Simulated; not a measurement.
# Cd4Pr2, PBE: a self-consistent calculation at fixed positions

Program: an electronic-structure code (development build), plane waves with its own PAW datasets. The cell is strained, with displaced atoms. It was generated, and needn't be a real material.

## Input

Lengths are in Å, energies in eV and positions fractional. Keys for the starting density, mixing and convergence are left out.

```yaml
crystal:
  lattice:
    - [5.146957, 0.180137, 0.097704]
    - [-2.350731, 4.299604, 3.38423]
    - [2.484218, -4.304674, 3.488361]
  atoms:
    - { symbol: Cd, position: [0.421997, 0.098307, 0.364251] }
    - { symbol: Cd, position: [0.303743, 0.513881, 0.954905] }
    - { symbol: Cd, position: [0.691994, 0.469594, 0.112998] }
    - { symbol: Cd, position: [0.662668, 0.896397, 0.618431] }
    - { symbol: Pr, position: [0.98567, 0.956193, 0.989871] }
    - { symbol: Pr, position: [0.005553, 0.534309, 0.497036] }
kpoints:
  mp_grid: { grid: [4, 4, 4], shift: [0.0, 0.0, 0.5] }
magnetization:
  spin_polarized: false
scf:
  occupations: { method: fermi_dirac }
  lower_state_search: "off"
hamiltonian:
  pseudopotentials: { kind: paw }
  xc: pbe
basis:
  ecutwfc: 420
```

## Result

- Free energy: -46886.6470 eV per cell, -7814.4412 eV per atom (its zero depends on the PAW datasets)
- Energy extrapolated to zero smearing: -46886.1785 eV per cell
- Valence electrons: 106
- k-points at the start of the run: 32
- Spin: not polarised

Electrons near each atom are the smooth valence density's integral over a sphere (radii in Å: Cd 1.40, Pr 1.40). The spheres may overlap, only waves up to 11 Å⁻¹ are summed, and the values aren't ionic charges.

| Atom | Electrons |
|---|---|
| Cd 1 | 18.78 |
| Cd 2 | 18.85 |
| Cd 3 | 18.92 |
| Cd 4 | 18.78 |
| Pr 5 | 10.48 |
| Pr 6 | 10.47 |

Long-wave Fourier components of the smooth valence density, as its integral over the cell times exp(-iG·r), in electrons:

| h k l | d, Å | Re | Im |
|---|---|---|---|
| 0 0 1 | 5.416 | 5.67 | -7.40 |
| 0 1 0 | 5.398 | -6.55 | 3.44 |
| 1 0 0 | 4.574 | -17.4 | 6.73 |
| 0 1 -1 | 4.384 | -13.5 | -6.96 |
| 1 -1 1 | 4.301 | -10.8 | 7.24 |
| 1 0 1 | 4.191 | 4.97 | 0.37 |
| 1 -1 0 | 4.039 | 1.22 | -1.58 |
| 0 1 1 | 3.434 | -43.2 | 3.27 |
| 1 1 0 | 3.117 | -13.8 | 11.2 |
| 1 0 -1 | 3.059 | 5.96 | -12.7 |
| 1 -1 2 | 2.949 | 9.32 | 2.35 |
| 1 -2 1 | 2.889 | -13.9 | -1.35 |
| 1 1 1 | 2.790 | 24.3 | -2.04 |
| 1 0 2 | 2.729 | 40.7 | -7.80 |

This state isn't known to be the ground state.
